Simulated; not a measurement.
# Cu2PbTe2S2, PBE with spin-orbit coupling: a self-consistent calculation at fixed positions

Program: an electronic-structure code (development build), plane waves with its own PAW datasets. The cell is a known structure type with other elements put in, at an estimated volume. It was generated, and needn't be a real material.

## Input

Lengths are in Å, energies in eV and positions fractional. Keys for the starting density, mixing and convergence are left out.

```yaml
crystal:
  lattice:
    - [2.021555, 3.501431, 0.0]
    - [-2.021555, 3.501431, 0.0]
    - [0.0, -2.334287, 12.754869]
  atoms:
    - { symbol: Cu, position: [0.58139, 0.58139, 0.74417], spin: 1, spin_axis: [0.0, -0.18002, 0.98366] }
    - { symbol: Cu, position: [0.41861, 0.41861, 0.25583], spin: 1, spin_axis: [0.0, -0.18002, 0.98366] }
    - { symbol: Pb, position: [0.0, 0.0, 0.0] }
    - { symbol: Te, position: [0.87066, 0.87066, 0.61198] }
    - { symbol: Te, position: [0.12934, 0.12934, 0.38802] }
    - { symbol: S, position: [0.29134, 0.29134, 0.87402] }
    - { symbol: S, position: [0.70866, 0.70866, 0.12598] }
kpoints:
  mp_grid: { grid: [5, 5, 2], shift: [0.0, 0.0, 0.5] }
magnetization:
  noncollinear: true
  spin_orbit: true
scf:
  occupations: { method: fermi_dirac, width: 0.0118 }
hamiltonian:
  pseudopotentials: { kind: paw_fr }
  xc: pbe
basis:
  ecutwfc: 420
```

## Result

- Free energy: -40964.7910 eV per cell, -5852.1130 eV per atom (its zero depends on the PAW datasets)
- Energy extrapolated to zero smearing: -40964.7886 eV per cell
- Valence electrons: 96
- k-points at the start of the run: 15
- Spin: spinor wavefunctions, with every site's spin moment under 0.01 μB

Electrons near each atom are the smooth valence density's integral over a sphere (radii in Å: Cu 1.40, Pb 1.40, Te 1.40, S 1.32). The spheres may overlap, only waves up to 11 Å⁻¹ are summed, and the values aren't ionic charges.

| Atom | Electrons |
|---|---|
| Cu 1 | 18.03 |
| Cu 2 | 18.03 |
| Pb 3 | 11.90 |
| Te 4 | 13.85 |
| Te 5 | 13.85 |
| S 6 | 5.15 |
| S 7 | 5.15 |

Long-wave Fourier components of the smooth valence density, as its integral over the cell times exp(-iG·r), in electrons:

| h k l | d, Å | Re | Im |
|---|---|---|---|
| 0 0 1 | 12.755 | -3.45 | 0.00 |
| 0 0 2 | 6.377 | -19.1 | 0.00 |
| 0 0 3 | 4.252 | 20.0 | 0.00 |
| 0 1 0 | 3.487 | -5.58 | 0.00 |
| 1 0 0 | 3.487 | -5.58 | 0.00 |
| 1 1 -1 | 3.487 | -5.58 | 0.00 |
| 0 1 -1 | 3.444 | 17.7 | 0.00 |
| 1 0 -1 | 3.444 | 17.7 | 0.00 |
| 1 1 0 | 3.444 | 17.7 | 0.00 |
| 0 1 1 | 3.288 | -22.5 | 0.00 |
| 1 0 1 | 3.288 | -22.5 | 0.00 |
| 1 1 -2 | 3.288 | -22.5 | 0.00 |
| 0 0 4 | 3.189 | 13.0 | 0.00 |
| 0 1 -2 | 3.184 | 15.3 | 0.00 |

This state isn't known to be the ground state.
